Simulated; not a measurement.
# GaSb, PBE: a self-consistent calculation at fixed positions

Program: an electronic-structure code (development build), plane waves with its own PAW datasets. The cell is strained, with displaced atoms. It was generated, and needn't be a real material.

## Input

Lengths are in Å, energies in eV and positions fractional. Keys for the starting density, mixing and convergence are left out.

```yaml
crystal:
  lattice:
    - [-0.023512, 3.011802, 3.062441]
    - [3.023627, -0.024765, 3.063694]
    - [3.012854, 3.002283, -0.013992]
  atoms:
    - { symbol: Ga, position: [0.999136, 0.987289, 0.011513] }
    - { symbol: Sb, position: [0.244492, 0.245153, 0.262434] }
kpoints:
  mp_grid: { grid: [5, 5, 5], shift: [0.0, 0.5, 0.0] }
magnetization:
  spin_polarized: false
scf:
  occupations: { method: fermi_dirac }
  lower_state_search: "off"
hamiltonian:
  pseudopotentials: { kind: paw }
  xc: pbe
basis:
  ecutwfc: 420
```

## Result

- Free energy: -10267.7943 eV per cell, -5133.8971 eV per atom (its zero depends on the PAW datasets)
- Energy extrapolated to zero smearing: -10267.7937 eV per cell
- Valence electrons: 28
- k-points at the start of the run: 63
- Spin: not polarised

Electrons near each atom are the smooth valence density's integral over a sphere (radii in Å: Ga 1.40, Sb 1.40). The spheres may overlap, only waves up to 11 Å⁻¹ are summed, and the values aren't ionic charges.

| Atom | Electrons |
|---|---|
| Ga 1 | 12.10 |
| Sb 2 | 13.28 |

Long-wave Fourier components of the smooth valence density, as its integral over the cell times exp(-iG·r), in electrons:

| h k l | d, Å | Re | Im |
|---|---|---|---|
| 0 1 0 | 3.524 | 10.1 | -9.27 |
| 1 0 0 | 3.522 | 10.2 | -9.99 |
| 0 0 1 | 3.507 | 9.01 | -10.7 |
| 1 1 1 | 3.486 | 9.93 | 10.1 |
| 1 1 0 | 3.070 | 0.11 | 0.19 |
| 0 1 1 | 3.030 | 0.17 | 0.49 |
| 1 0 1 | 3.019 | 0.15 | -0.22 |
| 1 0 -1 | 2.161 | 13.7 | 1.29 |
| 0 1 -1 | 2.158 | 13.6 | 1.80 |
| 1 2 1 | 2.152 | 13.6 | 0.79 |
| 1 -1 0 | 2.151 | 13.7 | -0.52 |
| 2 1 1 | 2.147 | 13.6 | 0.27 |
| 1 1 2 | 2.127 | 13.5 | -1.00 |
| 1 1 -1 | 1.849 | 7.10 | -4.17 |

This state isn't known to be the ground state.
